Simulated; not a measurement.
# AgO2Fe, r2SCAN0: a self-consistent calculation at fixed positions

Program: an electronic-structure code (development build), plane waves with its own PAW datasets. The cell matches entry 4331398 of the Crystallography Open Database, at 1.036 times its volume per atom.

## Input

Lengths are in Å, energies in eV and positions fractional. Keys for the starting density, mixing and convergence are left out.

```yaml
crystal:
  lattice:
    - [3.074804, 0.0, 0.0]
    - [-1.537402, 2.662861, 0.0]
    - [-1.537402, 0.887617, 6.26947]
  atoms:
    - { symbol: Ag, position: [0.0, 0.0, 0.0] }
    - { symbol: O, position: [0.1112, 0.8888, 0.3336] }
    - { symbol: O, position: [0.8888, 0.1112, 0.6664] }
    - { symbol: Fe, position: [0.5, 0.5, 0.5], spin: 4.0 }
kpoints:
  mp_grid: { grid: [4, 4, 2], shift: [0, 0, 0] }
magnetization:
  spin_polarized: true
scf:
  occupations: { method: fermi_dirac, width: 0.0203 }
hamiltonian:
  pseudopotentials: { kind: paw }
  xc: r2scan0
basis:
  ecutwfc: 500
```

## Result

The hybrid ran on the mesh above. Its free energy and density were then corrected to a 7×7×3 mesh, by adding the change that an r2SCAN run showed between the two meshes.

- Free energy: -13223.5408 eV per cell, -3305.8852 eV per atom (its zero depends on the PAW datasets)
- Valence electrons: 47
- k-points at the start of the run: 14
- Spin: collinear
- Total spin moment of the cell: about 5.0 μB

Electrons near each atom are the smooth valence density's integral over a sphere (radii in Å: Ag 1.40, O 0.95, Fe 1.40). The spheres may overlap, only waves up to 11 Å⁻¹ are summed, and the values aren't ionic charges. The spin moments are the program's own, from other spheres that don't overlap.

| Atom | Electrons | Spin moment, μB |
|---|---|---|
| Ag 1 | 18.13 | 0.02 |
| O 2 | 5.76 | 0.28 |
| O 3 | 5.76 | 0.28 |
| Fe 4 | 15.49 | 4.15 |

Long-wave Fourier components of the smooth valence density, as its integral over the cell times exp(-iG·r), in electrons:

| h k l | d, Å | Re | Im |
|---|---|---|---|
| 0 0 1 | 6.269 | -2.99 | 0.00 |
| 0 0 2 | 3.135 | 19.8 | 0.00 |
| 0 1 0 | 2.637 | 7.43 | 0.00 |
| 1 0 0 | 2.637 | 7.43 | 0.00 |
| 1 -1 -1 | 2.637 | 7.43 | 0.00 |
| 0 1 1 | 2.562 | 22.6 | 0.00 |
| 1 -1 0 | 2.562 | 22.6 | 0.00 |
| 1 0 -1 | 2.562 | 22.6 | 0.00 |
| 1 -1 -2 | 2.317 | 12.7 | 0.00 |
| 0 1 -1 | 2.317 | 12.7 | 0.00 |
| 1 0 1 | 2.317 | 12.7 | 0.00 |
| 0 1 2 | 2.173 | -5.92 | 0.00 |
| 1 0 -2 | 2.173 | -5.92 | 0.00 |
| 1 -1 1 | 2.173 | -5.92 | 0.00 |

This state isn't known to be the ground state. A hybrid can settle in a wrong state on a partly filled d or f shell, so these values are doubtful.
